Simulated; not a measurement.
# S8CuFeCr4, a composed functional: a self-consistent calculation at fixed positions

Program: an electronic-structure code (development build), plane waves with its own PAW datasets. The cell is strained, with displaced atoms. It was generated, and needn't be a real material.

## Input

Lengths are in Å, energies in eV and positions fractional. Keys for the starting density, mixing and convergence are left out.

```yaml
crystal:
  lattice:
    - [-0.046935, 4.916406, 5.063101]
    - [4.99496, 0.042735, 4.973431]
    - [5.033235, 4.86501, 0.004461]
  atoms:
    - { symbol: S, position: [0.642825, 0.638696, 0.572223] }
    - { symbol: S, position: [0.15674, 0.613339, 0.637128] }
    - { symbol: S, position: [0.65212, 0.605603, 0.123766] }
    - { symbol: S, position: [0.62385, 0.131928, 0.612788] }
    - { symbol: S, position: [0.153863, 0.103547, 0.125562] }
    - { symbol: S, position: [0.616613, 0.134172, 0.116214] }
    - { symbol: S, position: [0.105693, 0.177064, 0.616831] }
    - { symbol: S, position: [0.110305, 0.635662, 0.140342] }
    - { symbol: Cu, position: [0.714555, 0.760877, 0.739783] }
    - { symbol: Fe, position: [0.987141, 0.99381, 0.994639] }
    - { symbol: Cr, position: [0.381613, 0.354685, 0.420552] }
    - { symbol: Cr, position: [0.853004, 0.403895, 0.365944] }
    - { symbol: Cr, position: [0.378503, 0.410931, 0.856971] }
    - { symbol: Cr, position: [0.412019, 0.82968, 0.378019] }
kpoints:
  mp_grid: { grid: [3, 3, 3], shift: [0.5, 0.0, 0.0] }
magnetization:
  spin_polarized: false
scf:
  occupations: { method: cold, width: 0.1237 }
  lower_state_search: "off"
hamiltonian:
  pseudopotentials: { kind: paw }
  xc:
    exchange: { pbe: { weight: 1.0, kappa: 0.612, mu: 0.152 } }
    correlation: pbesol
basis:
  ecutwfc: 420
```

## Result

- Free energy: -31612.9619 eV per cell, -2258.0687 eV per atom (its zero depends on the PAW datasets)
- Energy extrapolated to zero smearing: -31612.9669 eV per cell
- Valence electrons: 139
- k-points at the start of the run: 14
- Spin: not polarised

Electrons near each atom are the smooth valence density's integral over a sphere (radii in Å: S 1.32, Cu 1.40, Fe 1.40, Cr 1.40). The spheres may overlap, only waves up to 11 Å⁻¹ are summed, and the values aren't ionic charges.

| Atom | Electrons |
|---|---|
| S 1 | 5.76 |
| S 2 | 5.46 |
| S 3 | 5.46 |
| S 4 | 5.54 |
| S 5 | 5.21 |
| S 6 | 5.37 |
| S 7 | 5.38 |
| S 8 | 5.47 |
| Cu 9 | 19.02 |
| Fe 10 | 16.20 |
| Cr 11 | 13.52 |
| Cr 12 | 13.61 |
| Cr 13 | 13.37 |
| Cr 14 | 13.57 |

Long-wave Fourier components of the smooth valence density, as its integral over the cell times exp(-iG·r), in electrons:

| h k l | d, Å | Re | Im |
|---|---|---|---|
| 1 0 0 | 5.814 | -10.4 | 4.99 |
| 1 1 1 | 5.743 | -1.16 | 2.33 |
| 0 0 1 | 5.733 | -8.09 | 2.35 |
| 0 1 0 | 5.676 | -7.77 | 4.59 |
| 0 1 1 | 5.037 | 4.95 | 1.22 |
| 1 1 0 | 5.015 | -2.53 | -1.20 |
| 1 0 1 | 4.869 | 8.82 | -4.08 |
| 1 0 -1 | 3.584 | 26.9 | 3.08 |
| 2 1 1 | 3.527 | 26.3 | 7.86 |
| 1 2 1 | 3.524 | 26.7 | -4.85 |
| 1 -1 0 | 3.503 | 28.1 | 6.38 |
| 1 1 2 | 3.498 | 28.2 | 11.0 |
| 0 1 -1 | 3.460 | 27.3 | 0.44 |
| 2 1 0 | 3.048 | 30.9 | -25.1 |

This state isn't known to be the ground state.
